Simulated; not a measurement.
# Al2H6, r2SCAN: a self-consistent calculation at fixed positions

Program: an electronic-structure code (development build), plane waves with its own PAW datasets. The cell is strained, with displaced atoms. It was generated, and needn't be a real material.

## Input

Lengths are in Å, energies in eV and positions fractional. Keys for the starting density, mixing and convergence are left out.

```yaml
crystal:
  lattice:
    - [4.30475, 0.077038, -0.035082]
    - [-2.085659, 3.774267, 0.048477]
    - [-2.161243, 1.264083, 3.848396]
  atoms:
    - { symbol: Al, position: [0.006302, 0.01735, 0.98544] }
    - { symbol: Al, position: [0.496547, 0.508824, 0.494569] }
    - { symbol: H, position: [0.862641, 0.736348, 0.736943] }
    - { symbol: H, position: [0.238411, 0.356498, 0.784843] }
    - { symbol: H, position: [0.656465, 0.091267, 0.765249] }
    - { symbol: H, position: [0.096489, 0.253453, 0.263247] }
    - { symbol: H, position: [0.760038, 0.610663, 0.241804] }
    - { symbol: H, position: [0.422806, 0.869722, 0.243589] }
kpoints:
  mp_grid: { grid: [5, 5, 5], shift: [0.0, 0.5, 0.5] }
magnetization:
  spin_polarized: false
scf:
  occupations: { method: fermi_dirac }
  lower_state_search: "off"
hamiltonian:
  pseudopotentials: { kind: paw }
  xc: r2scan
basis:
  ecutwfc: 500
```

## Result

- Free energy: -1176.0153 eV per cell, -147.0019 eV per atom (its zero depends on the PAW datasets)
- Energy extrapolated to zero smearing: -1176.0153 eV per cell
- Valence electrons: 12
- k-points at the start of the run: 63
- Spin: not polarised

Electrons near each atom are the smooth valence density's integral over a sphere (radii in Å: Al 1.40, H 0.66). The spheres may overlap, only waves up to 11 Å⁻¹ are summed, and the values aren't ionic charges.

| Atom | Electrons |
|---|---|
| Al 1 | 2.77 |
| Al 2 | 2.57 |
| H 3 | 0.77 |
| H 4 | 0.80 |
| H 5 | 0.81 |
| H 6 | 0.74 |
| H 7 | 0.74 |
| H 8 | 0.79 |

Long-wave Fourier components of the smooth valence density, as its integral over the cell times exp(-iG·r), in electrons:

| h k l | d, Å | Re | Im |
|---|---|---|---|
| 0 0 1 | 3.820 | 0.21 | 0.04 |
| 1 0 0 | 3.604 | 0.15 | 0.47 |
| 0 1 0 | 3.598 | 0.03 | 0.02 |
| 1 -1 -1 | 3.536 | -0.02 | -0.16 |
| 0 1 1 | 3.198 | 1.68 | 0.06 |
| 1 0 -1 | 3.179 | 1.51 | -0.36 |
| 1 -1 0 | 3.071 | 1.54 | 0.70 |
| 1 -1 -2 | 2.288 | 0.05 | -0.52 |
| 1 0 1 | 2.282 | -0.62 | 0.11 |
| 0 1 -1 | 2.272 | -0.59 | -0.36 |
| 1 1 0 | 2.222 | -1.99 | -0.23 |
| 1 -2 -1 | 2.154 | -1.54 | 0.45 |
| 2 -1 -1 | 2.151 | -1.54 | 0.42 |
| 0 1 2 | 1.979 | 0.46 | -0.07 |

This state isn't known to be the ground state.
